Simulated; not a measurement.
# BeCd4In2S8, r2SCAN: a self-consistent calculation at fixed positions

Program: an electronic-structure code (development build), plane waves with its own PAW datasets. The cell is a crystal's, with a point defect. It was generated, and needn't be a real material.

## Input

Lengths are in Å, energies in eV and positions fractional. Keys for the starting density, mixing and convergence are left out.

```yaml
crystal:
  lattice:
    - [8.239939, 0.125852, -0.021668]
    - [0.107296, 6.902517, 0.23746]
    - [-0.017573, 0.225894, 6.402954]
  atoms:
    - { symbol: Be, position: [0.007403, 0.342162, 0.517041] }
    - { symbol: Cd, position: [0.250226, 0.826422, 0.52568] }
    - { symbol: Cd, position: [0.242577, 0.16963, 0.008678] }
    - { symbol: Cd, position: [0.752643, 0.823787, 0.526066] }
    - { symbol: Cd, position: [0.750826, 0.178933, 0.004126] }
    - { symbol: In, position: [0.512054, 0.323367, 0.512512] }
    - { symbol: In, position: [0.003066, 0.675782, 0.007731] }
    - { symbol: S, position: [0.264146, 0.174894, 0.390224] }
    - { symbol: S, position: [0.228768, 0.831268, 0.903336] }
    - { symbol: S, position: [0.736899, 0.167599, 0.390235] }
    - { symbol: S, position: [0.760612, 0.829875, 0.896913] }
    - { symbol: S, position: [0.993226, 0.691346, 0.362889] }
    - { symbol: S, position: [0.49743, 0.316092, 0.858994] }
    - { symbol: S, position: [0.502172, 0.637267, 0.394364] }
    - { symbol: S, position: [0.002969, 0.367679, 0.880946] }
kpoints:
  mp_grid: { grid: [3, 3, 3], shift: [0.5, 0.0, 0.5] }
magnetization:
  spin_polarized: false
scf:
  occupations: { method: cold, width: 0.0123 }
  lower_state_search: "off"
hamiltonian:
  pseudopotentials: { kind: paw }
  xc: r2scan
total_charge: 1
basis:
  ecutwfc: 500
```

## Result

- Free energy: -51649.9635 eV per cell, -3443.3309 eV per atom (its zero depends on the PAW datasets)
- Energy extrapolated to zero smearing: -51649.9635 eV per cell
- Valence electrons: 155
- k-points at the start of the run: 14
- Spin: not polarised

Electrons near each atom are the smooth valence density's integral over a sphere (radii in Å: Be 1.31, Cd 1.40, In 1.40, S 1.32). The spheres may overlap, only waves up to 11 Å⁻¹ are summed, and the values aren't ionic charges.

| Atom | Electrons |
|---|---|
| Be 1 | 1.13 |
| Cd 2 | 18.73 |
| Cd 3 | 18.80 |
| Cd 4 | 18.83 |
| Cd 5 | 18.77 |
| In 6 | 11.94 |
| In 7 | 11.92 |
| S 8 | 5.39 |
| S 9 | 5.46 |
| S 10 | 5.47 |
| S 11 | 5.41 |
| S 12 | 5.47 |
| S 13 | 5.47 |
| S 14 | 5.35 |
| S 15 | 5.45 |

Long-wave Fourier components of the smooth valence density, as its integral over the cell times exp(-iG·r), in electrons:

| h k l | d, Å | Re | Im |
|---|---|---|---|
| 1 0 0 | 8.237 | 2.84 | 0.77 |
| 0 1 0 | 6.887 | 21.4 | -0.81 |
| 0 0 1 | 6.391 | -0.71 | 4.84 |
| 1 1 0 | 5.367 | 0.82 | 19.2 |
| 1 -1 0 | 5.205 | -0.49 | -21.4 |
| 1 0 -1 | 5.067 | 22.9 | 0.02 |
| 1 0 1 | 5.032 | 21.9 | -2.48 |
| 0 1 1 | 4.857 | -2.68 | -37.2 |
| 0 1 -1 | 4.530 | 4.65 | -38.9 |
| 1 1 1 | 4.214 | -9.28 | -0.13 |
| 1 -1 -1 | 4.154 | -9.27 | 0.31 |
| 2 0 0 | 4.118 | -43.7 | -2.87 |
| 1 1 -1 | 4.013 | -8.15 | -0.60 |
| 1 -1 1 | 3.927 | -9.15 | -0.58 |

This state isn't known to be the ground state.
